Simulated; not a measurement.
# N3C3SH7, a composed functional: a self-consistent calculation at fixed positions

Program: an electronic-structure code (development build), plane waves with its own PAW datasets. The system is an isolated atom, molecule or cluster in a periodic box.

## Input

Lengths are in Å, energies in eV and positions fractional. Keys for the starting density, mixing and convergence are left out.

```yaml
crystal:
  lattice:
    - [12.301938, 0.0, 0.0]
    - [0.0, 13.626355, 0.0]
    - [0.0, 0.0, 12.859466]
  atoms:
    - { symbol: "N", position: [0.418745209, 0.579579839, 0.593834803] }
    - { symbol: C, position: [0.451597491, 0.541403156, 0.498868514] }
    - { symbol: C, position: [0.556504656, 0.591510668, 0.458118071] }
    - { symbol: "N", position: [0.621439638, 0.524765463, 0.417698989] }
    - { symbol: C, position: [0.577003315, 0.431339975, 0.421354566] }
    - { symbol: "N", position: [0.479734182, 0.432537551, 0.499052565] }
    - { symbol: S, position: [0.543962203, 0.405462676, 0.62149347] }
    - { symbol: H, position: [0.367097836, 0.529259805, 0.631798981] }
    - { symbol: H, position: [0.477335694, 0.594246094, 0.639723521] }
    - { symbol: H, position: [0.392391333, 0.54331965, 0.437429723] }
    - { symbol: H, position: [0.569558091, 0.668582342, 0.464499621] }
    - { symbol: H, position: [0.632902164, 0.377205164, 0.438674623] }
    - { symbol: H, position: [0.534155527, 0.410676146, 0.35118213] }
    - { symbol: H, position: [0.476297476, 0.331417658, 0.64881787] }
kpoints:
  mp_grid: { grid: [1, 1, 1], shift: [0.0, 0.0, 0.0] }
magnetization:
  spin_polarized: false
scf:
  occupations: { method: fermi_dirac }
  lower_state_search: "off"
hamiltonian:
  pseudopotentials: { kind: paw }
  xc: { exchange: rpbe, correlation: none }
basis:
  ecutwfc: 420
```

## Result

- Free energy: -2871.0793 eV per cell, -205.0771 eV per atom (its zero depends on the PAW datasets)
- Energy extrapolated to zero smearing: -2871.0793 eV per cell
- Valence electrons: 40
- k-points at the start of the run: 1
- Spin: not polarised

Electrons near each atom are the smooth valence density's integral over a sphere (radii in Å: N 1.02, C 1.06, S 1.32, H 0.66). The spheres may overlap, only waves up to 11 Å⁻¹ are summed, and the values aren't ionic charges.

| Atom | Electrons |
|---|---|
| N 1 | 5.59 |
| C 2 | 4.88 |
| C 3 | 4.68 |
| N 4 | 5.42 |
| C 5 | 4.88 |
| N 6 | 5.17 |
| S 7 | 5.64 |
| H 8 | 0.90 |
| H 9 | 1.10 |
| H 10 | 0.92 |
| H 11 | 0.90 |
| H 12 | 0.97 |
| H 13 | 0.90 |
| H 14 | 0.77 |

Long-wave Fourier components of the smooth valence density, as its integral over the cell times exp(-iG·r), in electrons:

| h k l | d, Å | Re | Im |
|---|---|---|---|
| 0 1 0 | 13.626 | -34.1 | -0.85 |
| 0 0 1 | 12.860 | -33.5 | 1.85 |
| 1 0 0 | 12.302 | -34.5 | 3.69 |
| 0 1 1 | 9.352 | 29.5 | -0.90 |
| 0 1 -1 | 9.352 | 28.0 | 0.93 |
| 1 1 0 | 9.131 | 31.3 | -1.91 |
| 1 -1 0 | 9.131 | 27.3 | -4.16 |
| 1 0 1 | 8.889 | 33.1 | -5.20 |
| 1 0 -1 | 8.889 | 24.8 | -0.82 |
| 1 1 1 | 7.445 | -30.7 | 4.64 |
| 1 1 -1 | 7.445 | -21.7 | -0.34 |
| 1 -1 1 | 7.445 | -26.2 | 2.85 |
| 1 -1 -1 | 7.445 | -20.4 | 2.61 |
| 0 2 0 | 6.813 | 20.1 | 0.64 |

This state isn't known to be the ground state.
